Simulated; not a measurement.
# Ti2O4, revPBE0: a self-consistent calculation at fixed positions

Program: an electronic-structure code (development build), plane waves with its own PAW datasets. The cell is strained, with displaced atoms. It was generated, and needn't be a real material.

## Input

Lengths are in Å, energies in eV and positions fractional. Keys for the starting density, mixing and convergence are left out.

```yaml
crystal:
  lattice:
    - [-1.90296903, 1.891448, 4.75227795]
    - [1.93652688, -1.91977789, 4.77687687]
    - [1.88825776, 1.90506662, -4.76353841]
  atoms:
    - { symbol: Ti, position: [0.00109953, 0.00579622, 0.00301649], spin: 1.0 }
    - { symbol: Ti, position: [0.74434466, 0.25265508, 0.49723326], spin: 1.0 }
    - { symbol: O, position: [0.18442402, 0.18365456, 0.01235195] }
    - { symbol: O, position: [0.92411443, 0.43160955, 0.50013953] }
    - { symbol: O, position: [0.57335521, 0.07042041, 0.49900898] }
    - { symbol: O, position: [0.8166862, 0.82355619, 0.99691468] }
kpoints:
  mp_grid: { grid: [3, 3, 4], shift: [0, 0, 0] }
magnetization:
  spin_polarized: true
scf:
  occupations: { method: gaussian, width: 0.0136 }
hamiltonian:
  pseudopotentials: { kind: paw }
  xc: revpbe0
basis:
  ecutwfc: 420
```

## Result

The hybrid ran on the mesh above. Its free energy and density were then corrected to a 5×5×7 mesh, by adding the change that a revPBE run showed between the two meshes.

- Free energy: -7281.0517 eV per cell, -1213.5086 eV per atom (its zero depends on the PAW datasets)
- Valence electrons: 48
- k-points at the start of the run: 19
- Spin: collinear, with every site's spin moment under 0.01 μB

Electrons near each atom are the smooth valence density's integral over a sphere (radii in Å: Ti 1.40, O 0.95). The spheres may overlap, only waves up to 11 Å⁻¹ are summed, and the values aren't ionic charges.

| Atom | Electrons |
|---|---|
| Ti 1 | 12.84 |
| Ti 2 | 12.88 |
| O 3 | 5.97 |
| O 4 | 5.94 |
| O 5 | 5.96 |
| O 6 | 5.93 |

Long-wave Fourier components of the smooth valence density, as its integral over the cell times exp(-iG·r), in electrons:

| h k l | d, Å | Re | Im |
|---|---|---|---|
| 1 1 -1 | 4.764 | -0.05 | -0.25 |
| 0 1 0 | 3.558 | 12.1 | -12.6 |
| 1 0 -1 | 3.541 | 12.6 | -12.3 |
| 0 1 -1 | 3.534 | 12.9 | 12.1 |
| 1 0 0 | 3.520 | 11.6 | 12.3 |
| 1 -1 0 | 2.705 | 0.01 | -0.10 |
| 0 0 1 | 2.684 | -0.02 | -0.52 |
| 1 2 -1 | 2.452 | -1.68 | -1.92 |
| 1 2 -2 | 2.443 | -1.89 | 1.37 |
| 2 1 -2 | 2.435 | -1.81 | -2.04 |
| 2 1 -1 | 2.429 | -1.47 | 1.56 |
| 2 2 -2 | 2.382 | 7.79 | -0.27 |
| 0 2 -1 | 2.361 | 2.23 | -0.47 |
| 2 0 -1 | 2.343 | 2.32 | 0.18 |

This state isn't known to be the ground state. A hybrid can settle in a wrong state on a partly filled d or f shell, so these values are doubtful.
